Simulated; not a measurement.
# InNi2Li3O6, PBE: a self-consistent calculation at fixed positions

Program: an electronic-structure code (development build), plane waves with its own PAW datasets. The cell is a known structure type with other elements put in, then strained and with its atoms displaced. It was generated, and needn't be a real material.

## Input

Lengths are in Å, energies in eV and positions fractional. Keys for the starting density, mixing and convergence are left out.

```yaml
crystal:
  lattice:
    - [2.533925, 4.413285, 0.031049]
    - [2.618305, -4.462051, 0.009856]
    - [1.689672, -0.027832, -4.827334]
  atoms:
    - { symbol: In, position: [0.014804, 0.988941, 0.020282] }
    - { symbol: Ni, position: [0.324951, 0.664103, 0.993995] }
    - { symbol: Ni, position: [0.638052, 0.310816, 0.002799] }
    - { symbol: Li, position: [0.187346, 0.838543, 0.504078] }
    - { symbol: Li, position: [0.831194, 0.14671, 0.553682] }
    - { symbol: Li, position: [0.491082, 0.499037, 0.519658] }
    - { symbol: O, position: [0.781978, 0.771033, 0.749696] }
    - { symbol: O, position: [0.248712, 0.22572, 0.20832] }
    - { symbol: O, position: [0.423508, 0.062186, 0.808209] }
    - { symbol: O, position: [0.885942, 0.573758, 0.218535] }
    - { symbol: O, position: [0.590987, 0.904277, 0.213393] }
    - { symbol: O, position: [0.0882, 0.443182, 0.786421] }
kpoints:
  mp_grid: { grid: [4, 4, 4], shift: [0.5, 0.5, 0.5] }
magnetization:
  spin_polarized: false
scf:
  occupations: { method: fermi_dirac }
  lower_state_search: "off"
hamiltonian:
  pseudopotentials: { kind: paw }
  xc: pbe
basis:
  ecutwfc: 420
```

## Result

- Free energy: -21294.1064 eV per cell, -1774.5089 eV per atom (its zero depends on the PAW datasets)
- Energy extrapolated to zero smearing: -21293.9769 eV per cell
- Valence electrons: 94
- k-points at the start of the run: 32
- Spin: not polarised

Electrons near each atom are the smooth valence density's integral over a sphere (radii in Å: In 1.40, Ni 1.38, Li 1.40, O 0.95). The spheres may overlap, only waves up to 11 Å⁻¹ are summed, and the values aren't ionic charges.

| Atom | Electrons |
|---|---|
| In 1 | 12.89 |
| Ni 2 | 18.27 |
| Ni 3 | 18.42 |
| Li 4 | 3.19 |
| Li 5 | 3.27 |
| Li 6 | 3.06 |
| O 7 | 5.66 |
| O 8 | 5.83 |
| O 9 | 5.80 |
| O 10 | 5.70 |
| O 11 | 5.68 |
| O 12 | 5.69 |

Long-wave Fourier components of the smooth valence density, as its integral over the cell times exp(-iG·r), in electrons:

| h k l | d, Å | Re | Im |
|---|---|---|---|
| 0 0 1 | 4.841 | 41.6 | 0.10 |
| 1 -1 0 | 4.437 | -5.95 | -2.81 |
| 0 1 0 | 4.303 | -2.70 | 1.31 |
| 1 0 0 | 4.244 | -7.15 | -2.00 |
| 0 1 1 | 3.804 | -5.09 | -3.01 |
| 1 0 1 | 3.751 | -7.08 | -3.57 |
| 1 -1 -1 | 3.279 | -5.30 | 0.61 |
| 1 -1 1 | 3.263 | -9.40 | -5.59 |
| 0 1 -1 | 2.837 | -2.58 | -0.91 |
| 1 0 -1 | 2.825 | -8.44 | -3.66 |
| 1 -2 0 | 2.547 | 27.9 | -1.95 |
| 1 1 1 | 2.530 | 17.0 | 4.66 |
| 2 -1 0 | 2.511 | 26.9 | 2.52 |
| 1 1 0 | 2.438 | 12.2 | 4.54 |

This state isn't known to be the ground state.
